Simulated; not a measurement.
# F6K2Ir, PBE: a self-consistent calculation at fixed positions

Program: an electronic-structure code (development build), plane waves with its own PAW datasets. The cell is strained, with displaced atoms. It was generated, and needn't be a real material.

## Input

Lengths are in Å, energies in eV and positions fractional. Keys for the starting density, mixing and convergence are left out.

```yaml
crystal:
  lattice:
    - [5.620891, 0.009783, -0.016744]
    - [-2.801973, 4.966807, -0.0388]
    - [-0.013451, -0.043759, 4.552821]
  atoms:
    - { symbol: F, position: [0.195563, 0.84857, 0.255391] }
    - { symbol: F, position: [0.159444, 0.319978, 0.178538] }
    - { symbol: F, position: [0.641783, 0.817315, 0.267326] }
    - { symbol: F, position: [0.83471, 0.193557, 0.802072] }
    - { symbol: F, position: [0.348905, 0.176169, 0.780367] }
    - { symbol: F, position: [0.820992, 0.670164, 0.727845] }
    - { symbol: K, position: [0.334053, 0.679265, 0.686808] }
    - { symbol: K, position: [0.705043, 0.368014, 0.239874] }
    - { symbol: Ir, position: [0.992103, 0.970057, 0.032036] }
kpoints:
  mp_grid: { grid: [4, 4, 4], shift: [0.0, 0.5, 0.5] }
magnetization:
  spin_polarized: false
scf:
  occupations: { method: fermi_dirac }
  lower_state_search: "off"
hamiltonian:
  pseudopotentials: { kind: paw }
  xc: pbe
basis:
  ecutwfc: 420
```

## Result

- Free energy: -19862.3404 eV per cell, -2206.9267 eV per atom (its zero depends on the PAW datasets)
- Energy extrapolated to zero smearing: -19862.2243 eV per cell
- Valence electrons: 77
- k-points at the start of the run: 32
- Spin: not polarised

Electrons near each atom are the smooth valence density's integral over a sphere (radii in Å: F 0.96, K 1.40, Ir 1.40). The spheres may overlap, only waves up to 11 Å⁻¹ are summed, and the values aren't ionic charges.

| Atom | Electrons |
|---|---|
| F 1 | 6.73 |
| F 2 | 6.76 |
| F 3 | 6.68 |
| F 4 | 6.66 |
| F 5 | 6.65 |
| F 6 | 6.68 |
| K 7 | 7.87 |
| K 8 | 7.88 |
| Ir 9 | 16.23 |

Long-wave Fourier components of the smooth valence density, as the integral over the cell of the density times exp(-iG·r), in electrons:

| h k l | d, Å | Re | Im |
|---|---|---|---|
| 0 1 0 | 4.971 | 11.2 | 2.74 |
| 1 0 0 | 4.900 | 11.7 | 1.04 |
| 1 -1 0 | 4.886 | 11.0 | -2.04 |
| 0 0 1 | 4.552 | 14.7 | -2.79 |
| 0 1 -1 | 3.389 | 8.97 | -4.35 |
| 1 0 -1 | 3.360 | 13.7 | 2.65 |
| 1 -1 1 | 3.338 | 12.3 | -2.37 |
| 0 1 1 | 3.326 | 13.1 | -8.95 |
| 1 -1 -1 | 3.324 | 10.3 | 0.97 |
| 1 0 1 | 3.311 | 12.2 | -2.02 |
| 1 1 0 | 2.859 | 7.53 | -4.23 |
| 1 -2 0 | 2.851 | 7.95 | -3.24 |
| 2 -1 0 | 2.810 | 8.14 | -0.57 |
| 0 2 0 | 2.486 | -12.6 | 4.67 |

This state isn't known to be the ground state.
